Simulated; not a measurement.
# V2Cl2B2, r2SCANh: a self-consistent calculation at fixed positions

Program: an electronic-structure code (development build), plane waves with its own PAW datasets. The cell is a known structure type with other elements put in, at an estimated volume. It was generated, and needn't be a real material.

## Input

Lengths are in Å, energies in eV and positions fractional. Keys for the starting density, mixing and convergence are left out.

```yaml
crystal:
  lattice:
    - [3.72827282, 0.0, 0.0]
    - [0.0, 7.60567765, 0.0]
    - [0.0, 0.0, 3.28088071]
  atoms:
    - { symbol: V, position: [0.0, 0.097, 0.5], spin: 2.0 }
    - { symbol: V, position: [0.5, 0.903, 0.0], spin: 2.0 }
    - { symbol: Cl, position: [0.0, 0.305, 0.0] }
    - { symbol: Cl, position: [0.5, 0.695, 0.5] }
    - { symbol: B, position: [0.0, 0.917, 0.0] }
    - { symbol: B, position: [0.5, 0.083, 0.5] }
kpoints:
  mp_grid: { grid: [5, 3, 6], shift: [0, 0, 0] }
magnetization:
  spin_polarized: true
scf:
  occupations: { method: fermi_dirac, width: 0.0906 }
hamiltonian:
  pseudopotentials: { kind: paw }
  xc: r2scanh
basis:
  ecutwfc: 500
```

## Result

- Free energy: -8312.3527 eV per cell, -1385.3921 eV per atom (its zero depends on the PAW datasets)
- Energy extrapolated to zero smearing: -8312.3397 eV per cell
- Valence electrons: 46
- k-points at the start of the run: 24
- Spin: collinear
- Total spin moment of the cell: about 0.1 μB

Electrons near each atom are the smooth valence density's integral over a sphere (radii in Å: V 1.40, Cl 1.28, B 1.15). The spheres may overlap, only waves up to 11 Å⁻¹ are summed, and the values aren't ionic charges. The spin moments are the program's own, from other spheres that don't overlap.

| Atom | Electrons | Spin moment, μB |
|---|---|---|
| V 1 | 13.22 | 0.02 |
| V 2 | 13.22 | 0.02 |
| Cl 3 | 6.32 | 0.00 |
| Cl 4 | 6.32 | 0.00 |
| B 5 | 3.26 | 0.00 |
| B 6 | 3.26 | 0.00 |

Long-wave Fourier components of the smooth valence density, as its integral over the cell times exp(-iG·r), in electrons:

| h k l | d, Å | Re | Im |
|---|---|---|---|
| 0 1 0 | 7.606 | 20.0 | 0.00 |
| 0 2 0 | 3.803 | 1.81 | 0.00 |
| 1 1 0 | 3.348 | 0.00 | -16.0 |
| 1 -1 0 | 3.348 | 0.00 | 16.0 |
| 0 1 1 | 3.013 | 0.00 | 4.21 |
| 0 1 -1 | 3.013 | 0.00 | 4.21 |
| 1 2 0 | 2.662 | 0.00 | -8.65 |
| 1 -2 0 | 2.662 | 0.00 | 8.65 |
| 0 3 0 | 2.535 | 1.10 | 0.00 |
| 0 2 1 | 2.484 | 0.00 | 18.3 |
| 0 2 -1 | 2.484 | 0.00 | 18.3 |
| 1 0 1 | 2.463 | -7.21 | 0.00 |
| 1 0 -1 | 2.463 | -7.21 | 0.00 |
| 1 1 1 | 2.343 | -11.0 | 0.00 |

This state isn't known to be the ground state.
